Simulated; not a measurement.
# Hf2Pt2, PBE: a self-consistent calculation at fixed positions

Program: an electronic-structure code (development build), plane waves with its own PAW datasets. The cell is strained, with displaced atoms. It was generated, and needn't be a real material.

## Input

Lengths are in Å, energies in eV and positions fractional. Keys for the starting density, mixing and convergence are left out.

```yaml
crystal:
  lattice:
    - [3.252236, 0.010809, -3.261263]
    - [0.006009, 3.266655, -0.0048]
    - [3.260137, 0.001209, 3.269164]
  atoms:
    - { symbol: Hf, position: [0.007612, 0.013877, 2.8e-05] }
    - { symbol: Hf, position: [0.494284, 0.986112, 0.509765] }
    - { symbol: Pt, position: [0.980328, 0.477567, 0.48696] }
    - { symbol: Pt, position: [0.51952, 0.541026, 0.993167] }
kpoints:
  mp_grid: { grid: [4, 6, 4], shift: [0.5, 0.5, 0.5] }
magnetization:
  spin_polarized: false
scf:
  occupations: { method: fermi_dirac }
  lower_state_search: "off"
hamiltonian:
  pseudopotentials: { kind: paw }
  xc: pbe
basis:
  ecutwfc: 420
```

## Result

- Free energy: -56492.4329 eV per cell, -14123.1082 eV per atom (its zero depends on the PAW datasets)
- Energy extrapolated to zero smearing: -56492.3958 eV per cell
- Valence electrons: 88
- k-points at the start of the run: 48
- Spin: not polarised

Electrons near each atom are the smooth valence density's integral over a sphere (radii in Å: Hf 1.40, Pt 1.40). The spheres may overlap, only waves up to 11 Å⁻¹ are summed, and the values aren't ionic charges.

| Atom | Electrons |
|---|---|
| Hf 1 | 24.11 |
| Hf 2 | 24.12 |
| Pt 3 | 17.22 |
| Pt 4 | 17.23 |

Long-wave Fourier components of the smooth valence density, as its integral over the cell times exp(-iG·r), in electrons:

| h k l | d, Å | Re | Im |
|---|---|---|---|
| 0 0 1 | 4.617 | 0.07 | 0.76 |
| 1 0 0 | 4.606 | -0.01 | 1.74 |
| 0 1 0 | 3.267 | 13.6 | 1.36 |
| 1 0 -1 | 3.265 | 13.3 | 2.37 |
| 1 0 1 | 3.256 | 13.5 | -2.83 |
| 1 1 0 | 2.670 | -0.38 | -10.2 |
| 0 1 1 | 2.667 | -0.07 | 2.41 |
| 0 1 -1 | 2.666 | 0.54 | -0.28 |
| 1 -1 0 | 2.659 | -0.08 | 3.00 |
| 1 1 -1 | 2.313 | 43.0 | -1.15 |
| 1 1 1 | 2.310 | 43.1 | -0.96 |
| 0 0 2 | 2.308 | 43.9 | 0.27 |
| 1 -1 -1 | 2.306 | 44.0 | 0.64 |
| 2 0 0 | 2.303 | 43.4 | -0.32 |

This state isn't known to be the ground state.
